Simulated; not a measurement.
# Ni2Na4O4, a composed functional: a self-consistent calculation at fixed positions

Program: an electronic-structure code (development build), plane waves with its own PAW datasets. The cell is strained, with displaced atoms. It was generated, and needn't be a real material.

## Input

Lengths are in Å, energies in eV and positions fractional. Keys for the starting density, mixing and convergence are left out.

```yaml
crystal:
  lattice:
    - [2.801193, -0.005108, 0.069499]
    - [1.40978, -5.079868, 0.130609]
    - [-0.204061, 0.156551, -8.288511]
  atoms:
    - { symbol: Ni, position: [0.110664, 0.724313, 0.977303] }
    - { symbol: Ni, position: [0.868171, 0.210923, 0.497319] }
    - { symbol: Na, position: [0.381068, 0.245613, 0.168879] }
    - { symbol: Na, position: [0.554559, 0.766551, 0.647389] }
    - { symbol: Na, position: [0.152932, 0.716166, 0.35714] }
    - { symbol: Na, position: [0.850015, 0.317122, 0.838278] }
    - { symbol: O, position: [0.461371, 0.087126, 0.417024] }
    - { symbol: O, position: [0.529992, 0.941686, 0.908314] }
    - { symbol: O, position: [0.324808, 0.419286, 0.621289] }
    - { symbol: O, position: [0.660018, 0.609496, 0.085012] }
kpoints:
  mp_grid: { grid: [7, 4, 2], shift: [0.5, 0.0, 0.5] }
magnetization:
  spin_polarized: false
scf:
  occupations: { method: fermi_dirac }
  lower_state_search: "off"
hamiltonian:
  pseudopotentials: { kind: paw }
  xc:
    exchange: { pbe: { weight: 1.0, kappa: 1.116, mu: 0.2106 } }
    correlation: pbe
basis:
  ecutwfc: 420
```

## Result

- Free energy: -19893.6222 eV per cell, -1989.3622 eV per atom (its zero depends on the PAW datasets)
- Energy extrapolated to zero smearing: -19893.6005 eV per cell
- Valence electrons: 96
- k-points at the start of the run: 28
- Spin: not polarised

Electrons near each atom are the smooth valence density's integral over a sphere (radii in Å: Ni 1.38, Na 1.40, O 0.95). The spheres may overlap, only waves up to 11 Å⁻¹ are summed, and the values aren't ionic charges.

| Atom | Electrons |
|---|---|
| Ni 1 | 19.09 |
| Ni 2 | 19.49 |
| Na 3 | 8.41 |
| Na 4 | 8.60 |
| Na 5 | 8.39 |
| Na 6 | 8.52 |
| O 7 | 5.97 |
| O 8 | 5.67 |
| O 9 | 5.64 |
| O 10 | 5.76 |

Long-wave Fourier components of the smooth valence density, as its integral over the cell times exp(-iG·r), in electrons:

| h k l | d, Å | Re | Im |
|---|---|---|---|
| 0 0 1 | 8.277 | -1.27 | 3.55 |
| 0 1 0 | 5.075 | -1.78 | 0.65 |
| 0 1 -1 | 4.401 | -4.89 | 24.6 |
| 0 1 1 | 4.255 | -9.38 | 20.3 |
| 0 0 2 | 4.138 | 26.4 | 4.73 |
| 0 1 -2 | 3.268 | 7.06 | -6.16 |
| 0 1 2 | 3.150 | 1.70 | 12.8 |
| 0 0 3 | 2.759 | -0.25 | 3.92 |
| 1 1 0 | 2.700 | 9.33 | 3.42 |
| 1 0 0 | 2.696 | 2.92 | -1.42 |
| 1 1 -1 | 2.611 | -17.7 | 6.98 |
| 1 0 -1 | 2.593 | 10.5 | -8.29 |
| 0 2 0 | 2.537 | -36.6 | -8.11 |
| 1 0 1 | 2.536 | -7.31 | -7.17 |

This state isn't known to be the ground state.
